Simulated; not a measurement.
# RbS, PBE: a self-consistent calculation at fixed positions

Program: an electronic-structure code (development build), plane waves with its own PAW datasets. The cell is a known structure type with other elements put in, at an estimated volume. It was generated, and needn't be a real material.

## Input

Lengths are in Å, energies in eV and positions fractional. Keys for the starting density, mixing and convergence are left out.

```yaml
crystal:
  lattice:
    - [0.0, 3.292706, 3.292706]
    - [3.292706, 0.0, 3.292706]
    - [3.292706, 3.292706, 0.0]
  atoms:
    - { symbol: Rb, position: [0.0, 0.0, 0.0] }
    - { symbol: S, position: [0.5, 0.5, 0.5] }
kpoints:
  mp_grid: { grid: [5, 5, 5], shift: [0.0, 0.0, 0.0] }
magnetization:
  spin_polarized: false
scf:
  occupations: { method: fermi_dirac }
  lower_state_search: "off"
hamiltonian:
  pseudopotentials: { kind: paw }
  xc: pbe
basis:
  ecutwfc: 420
```

## Result

- Free energy: -4170.0513 eV per cell, -2085.0256 eV per atom (its zero depends on the PAW datasets)
- Energy extrapolated to zero smearing: -4169.9594 eV per cell
- Valence electrons: 15
- k-points at the start of the run: 10
- Spin: not polarised

Electrons near each atom are the smooth valence density's integral over a sphere (radii in Å: Rb 1.40, S 1.32). The spheres may overlap, only waves up to 11 Å⁻¹ are summed, and the values aren't ionic charges.

| Atom | Electrons |
|---|---|
| Rb 1 | 7.48 |
| S 2 | 5.05 |

Long-wave Fourier components of the smooth valence density, as the integral over the cell of the density times exp(-iG·r), in electrons:

| h k l | d, Å | Re | Im |
|---|---|---|---|
| 0 0 1 | 3.802 | 1.71 | 0.00 |
| 0 1 0 | 3.802 | 1.71 | 0.00 |
| 1 0 0 | 3.802 | 1.71 | 0.00 |
| 1 1 1 | 3.802 | 1.71 | 0.00 |
| 0 1 1 | 3.293 | 7.71 | 0.00 |
| 1 0 1 | 3.293 | 7.71 | 0.00 |
| 1 1 0 | 3.293 | 7.71 | 0.00 |
| 0 1 -1 | 2.328 | 4.12 | 0.00 |
| 1 0 -1 | 2.328 | 4.12 | 0.00 |
| 1 1 2 | 2.328 | 4.12 | 0.00 |
| 1 2 1 | 2.328 | 4.12 | 0.00 |
| 1 -1 0 | 2.328 | 4.12 | 0.00 |
| 2 1 1 | 2.328 | 4.12 | 0.00 |
| 0 1 2 | 1.986 | 1.07 | 0.00 |

This state isn't known to be the ground state.
